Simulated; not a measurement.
# Ta2Al6, r2SCAN: a self-consistent calculation at fixed positions

Program: an electronic-structure code (development build), plane waves with its own PAW datasets. The cell is strained, with displaced atoms. It was generated, and needn't be a real material.

## Input

Lengths are in Å, energies in eV and positions fractional. Keys for the starting density, mixing and convergence are left out.

```yaml
crystal:
  lattice:
    - [-1.921849, 1.981279, 4.312267]
    - [3.849405, -0.028112, 0.015211]
    - [1.865625, 5.764061, -4.256696]
  atoms:
    - { symbol: Ta, position: [0.262692, 0.464636, 0.245255] }
    - { symbol: Ta, position: [0.742696, 0.492507, 0.751145] }
    - { symbol: Al, position: [0.994564, 0.00552, 0.982582] }
    - { symbol: Al, position: [0.482574, 0.976193, 0.512454] }
    - { symbol: Al, position: [0.131384, 0.237542, 0.63772] }
    - { symbol: Al, position: [0.621484, 0.258521, 0.115445] }
    - { symbol: Al, position: [0.37895, 0.73806, 0.872519] }
    - { symbol: Al, position: [0.865632, 0.741771, 0.3763] }
kpoints:
  mp_grid: { grid: [4, 5, 3], shift: [0.0, 0.5, 0.5] }
magnetization:
  spin_polarized: false
scf:
  occupations: { method: fermi_dirac, width: 0.024 }
  lower_state_search: "off"
hamiltonian:
  pseudopotentials: { kind: paw }
  xc: r2scan
basis:
  ecutwfc: 500
```

## Result

- Free energy: -23133.5781 eV per cell, -2891.6973 eV per atom (its zero depends on the PAW datasets)
- Energy extrapolated to zero smearing: -23133.5767 eV per cell
- Valence electrons: 44
- k-points at the start of the run: 31
- Spin: not polarised

Electrons near each atom are the smooth valence density's integral over a sphere (radii in Å: Ta 1.40, Al 1.40). The spheres may overlap, only waves up to 11 Å⁻¹ are summed, and the values aren't ionic charges.

| Atom | Electrons |
|---|---|
| Ta 1 | 11.24 |
| Ta 2 | 11.37 |
| Al 3 | 2.39 |
| Al 4 | 2.35 |
| Al 5 | 2.33 |
| Al 6 | 2.31 |
| Al 7 | 2.40 |
| Al 8 | 2.22 |

Long-wave Fourier components of the smooth valence density, as its integral over the cell times exp(-iG·r), in electrons:

| h k l | d, Å | Re | Im |
|---|---|---|---|
| 0 0 1 | 7.025 | 0.61 | 0.68 |
| 1 0 0 | 4.644 | -1.40 | -0.06 |
| 1 0 -1 | 4.306 | 15.4 | -0.41 |
| 1 0 1 | 3.551 | -13.9 | 0.25 |
| 0 1 0 | 3.525 | -13.8 | -2.03 |
| 0 0 2 | 3.513 | -13.9 | -0.27 |
| 1 -1 -1 | 3.503 | -13.3 | 2.52 |
| 1 -1 0 | 3.398 | 2.49 | -0.34 |
| 0 1 1 | 3.370 | -1.65 | -0.30 |
| 1 0 -2 | 3.130 | 1.37 | -0.20 |
| 0 1 -1 | 2.969 | 0.82 | -0.14 |
| 1 -1 -2 | 2.925 | -2.36 | 0.27 |
| 1 -1 1 | 2.750 | 10.9 | -1.58 |
| 0 1 2 | 2.710 | 10.7 | 1.82 |

This state isn't known to be the ground state.
